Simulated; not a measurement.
# Cu5Sr, a composed functional: a self-consistent calculation at fixed positions

Program: an electronic-structure code (development build), plane waves with its own PAW datasets. The cell matches entry 1524108 of the Crystallography Open Database, at 1.019 times its volume per atom.

## Input

Lengths are in Å, energies in eV and positions fractional. Keys for the starting density, mixing and convergence are left out.

```yaml
crystal:
  lattice:
    - [5.293994, 0.0, 0.0]
    - [-2.646997, 4.584734, 0.0]
    - [0.0, 0.0, 4.083449]
  atoms:
    - { symbol: Cu, position: [0.3333, 0.6667, 0.0] }
    - { symbol: Cu, position: [0.6666, 0.3333, 0.0] }
    - { symbol: Sr, position: [0.0, 0.0, 0.0] }
    - { symbol: Cu, position: [0.5, 0.0, 0.5] }
    - { symbol: Cu, position: [0.5, 0.5, 0.5] }
    - { symbol: Cu, position: [0.0, 0.5, 0.5] }
kpoints:
  mp_grid: { grid: [2, 2, 3], shift: [0, 0, 0] }
magnetization:
  spin_polarized: false
scf:
  occupations: { method: cold, width: 0.2713 }
hamiltonian:
  pseudopotentials: { kind: paw }
  xc: { preset: r2scan0, exx: 0.309 }
basis:
  ecutwfc: 500
```

## Result

The hybrid ran on the mesh above. Its free energy and density were then corrected to a 4×4×5 mesh, by adding the change that an r2SCAN run showed between the two meshes.

- Free energy: -36697.3457 eV per cell, -6116.2243 eV per atom (its zero depends on the PAW datasets)
- Valence electrons: 105
- k-points at the start of the run: 6
- Spin: not polarised

Electrons near each atom are the smooth valence density's integral over a sphere (radii in Å: Cu 1.40, Sr 1.40). The spheres may overlap, only waves up to 11 Å⁻¹ are summed, and the values aren't ionic charges.

| Atom | Electrons |
|---|---|
| Cu 1 | 18.64 |
| Cu 2 | 18.64 |
| Sr 3 | 8.02 |
| Cu 4 | 18.65 |
| Cu 5 | 18.63 |
| Cu 6 | 18.63 |

Long-wave Fourier components of the smooth valence density, as its integral over the cell times exp(-iG·r), in electrons:

| h k l | d, Å | Re | Im |
|---|---|---|---|
| 0 1 0 | 4.585 | -27.0 | 0.00 |
| 1 0 0 | 4.585 | -27.0 | -0.01 |
| 1 -1 0 | 4.585 | -27.0 | -0.01 |
| 0 0 1 | 4.083 | -10.1 | 0.00 |
| 0 1 1 | 3.049 | 4.77 | 0.00 |
| 0 1 -1 | 3.049 | 4.77 | 0.00 |
| 1 0 1 | 3.049 | 4.73 | 0.00 |
| 1 0 -1 | 3.049 | 4.73 | 0.00 |
| 1 -1 1 | 3.049 | 4.73 | 0.00 |
| 1 -1 -1 | 3.049 | 4.73 | 0.00 |
| 1 1 0 | 2.647 | 17.7 | 0.01 |
| 1 -2 0 | 2.647 | 17.7 | 0.01 |
| 2 -1 0 | 2.647 | 17.7 | 0.02 |
| 0 2 0 | 2.292 | 28.4 | 0.00 |

This state isn't known to be the ground state.
